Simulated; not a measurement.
# Ge2YbAg2, HSE06: a self-consistent calculation at fixed positions

Program: an electronic-structure code (development build), plane waves with its own PAW datasets. The cell is a known structure type with other elements put in, at an estimated volume. It was generated, and needn't be a real material.

## Input

Lengths are in Å, energies in eV and positions fractional. Keys for the starting density, mixing and convergence are left out.

```yaml
crystal:
  lattice:
    - [0.0, 4.316632, 0.0]
    - [4.316632, 0.0, 0.0]
    - [2.158316, 2.158316, -5.347969]
  atoms:
    - { symbol: Ge, position: [0.375, 0.375, 0.25] }
    - { symbol: Ge, position: [0.625, 0.625, 0.75] }
    - { symbol: Yb, position: [0.0, 0.0, 0.0] }
    - { symbol: Ag, position: [0.75, 0.25, 0.5] }
    - { symbol: Ag, position: [0.25, 0.75, 0.5] }
kpoints:
  mp_grid: { grid: [3, 3, 2], shift: [0, 0, 0] }
magnetization:
  spin_polarized: false
scf:
  occupations: { method: fermi_dirac }
hamiltonian:
  pseudopotentials: { kind: paw }
  xc: hse06
basis:
  ecutwfc: 420
```

## Result

The hybrid ran on the mesh above. Its free energy and density were then corrected to a 5×5×4 mesh, by adding the change that a PBE run showed between the two meshes.

- Free energy: -37574.3492 eV per cell, -7514.8698 eV per atom (its zero depends on the PAW datasets)
- Valence electrons: 90
- k-points at the start of the run: 8
- Spin: not polarised

Electrons near each atom are the smooth valence density's integral over a sphere (radii in Å: Ge 1.40, Yb 1.40, Ag 1.40). The spheres may overlap, only waves up to 11 Å⁻¹ are summed, and the values aren't ionic charges.

| Atom | Electrons |
|---|---|
| Ge 1 | 13.07 |
| Ge 2 | 13.07 |
| Yb 3 | 22.02 |
| Ag 4 | 18.34 |
| Ag 5 | 18.34 |

Long-wave Fourier components of the smooth valence density, as its integral over the cell times exp(-iG·r), in electrons:

| h k l | d, Å | Re | Im |
|---|---|---|---|
| 0 0 1 | 5.348 | -12.2 | 0.00 |
| 0 1 0 | 4.003 | 3.21 | 0.00 |
| 0 1 1 | 4.003 | 3.21 | 0.00 |
| 1 0 0 | 4.003 | 3.21 | 0.00 |
| 1 0 1 | 4.003 | 3.21 | 0.00 |
| 1 1 1 | 3.052 | 10.5 | 0.00 |
| 1 -1 0 | 3.052 | 10.5 | 0.00 |
| 0 1 2 | 2.749 | 28.6 | 0.00 |
| 0 1 -1 | 2.749 | 28.6 | 0.00 |
| 1 0 2 | 2.749 | 28.6 | 0.00 |
| 1 0 -1 | 2.749 | 28.6 | 0.00 |
| 0 0 2 | 2.674 | 20.3 | 0.00 |
| 1 1 0 | 2.651 | 38.1 | 0.00 |
| 1 1 2 | 2.651 | 38.1 | 0.00 |

This state isn't known to be the ground state.
